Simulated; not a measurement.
# In4Tl2Ho2, PBE: a self-consistent calculation at fixed positions

Program: an electronic-structure code (development build), plane waves with its own PAW datasets. The cell is disordered. It was generated, and needn't be a real material.

## Input

Lengths are in Å, energies in eV and positions fractional. Keys for the starting density, mixing and convergence are left out.

```yaml
crystal:
  lattice:
    - [5.036789, -1.526399, 0.760141]
    - [1.172782, 6.631521, -0.709981]
    - [-0.270234, -0.383496, 5.757485]
  atoms:
    - { symbol: In, position: [0.296871, 0.783913, 0.265935] }
    - { symbol: In, position: [0.752262, 0.218571, 0.757316] }
    - { symbol: In, position: [0.03956, 0.558257, 0.641961] }
    - { symbol: In, position: [0.367813, 0.235557, 0.477294] }
    - { symbol: Tl, position: [0.389051, 0.889676, 0.745016] }
    - { symbol: Tl, position: [0.736448, 0.503894, 0.266174] }
    - { symbol: Ho, position: [0.237234, 0.340272, 0.014478] }
    - { symbol: Ho, position: [0.844465, 0.895221, 0.042371] }
kpoints:
  mp_grid: { grid: [4, 3, 3], shift: [0.0, 0.5, 0.5] }
magnetization:
  spin_polarized: false
scf:
  occupations: { method: fermi_dirac }
  lower_state_search: "off"
hamiltonian:
  pseudopotentials: { kind: paw }
  xc: pbe
basis:
  ecutwfc: 420
```

## Result

- Free energy: -67912.7150 eV per cell, -8489.0894 eV per atom (its zero depends on the PAW datasets)
- Energy extrapolated to zero smearing: -67912.0169 eV per cell
- Valence electrons: 120
- k-points at the start of the run: 19
- Spin: not polarised

Electrons near each atom are the smooth valence density's integral over a sphere (radii in Å: In 1.40, Tl 1.40, Ho 1.40). The spheres may overlap, only waves up to 11 Å⁻¹ are summed, and the values aren't ionic charges.

| Atom | Electrons |
|---|---|
| In 1 | 11.60 |
| In 2 | 11.67 |
| In 3 | 11.67 |
| In 4 | 11.62 |
| Tl 5 | 11.53 |
| Tl 6 | 11.46 |
| Ho 7 | 19.07 |
| Ho 8 | 19.00 |

Long-wave Fourier components of the smooth valence density, as its integral over the cell times exp(-iG·r), in electrons:

| h k l | d, Å | Re | Im |
|---|---|---|---|
| 0 1 0 | 6.621 | -2.80 | -4.22 |
| 0 0 1 | 5.658 | 15.9 | 0.69 |
| 1 0 0 | 5.247 | 2.69 | -9.36 |
| 0 1 -1 | 4.701 | -1.41 | -5.18 |
| 1 -1 0 | 4.361 | -1.80 | 0.26 |
| 1 0 1 | 4.046 | 10.2 | 8.12 |
| 0 1 1 | 3.989 | 19.0 | 7.76 |
| 1 1 0 | 3.902 | -13.8 | 13.8 |
| 1 -1 1 | 3.819 | 19.2 | 0.01 |
| 1 0 -1 | 3.675 | 11.5 | 3.21 |
| 0 2 0 | 3.310 | -10.5 | 27.5 |
| 1 1 -1 | 3.251 | 0.71 | 17.8 |
| 1 -1 -1 | 3.177 | 30.7 | 39.3 |
| 1 1 1 | 3.174 | -7.21 | 10.3 |

This state isn't known to be the ground state.
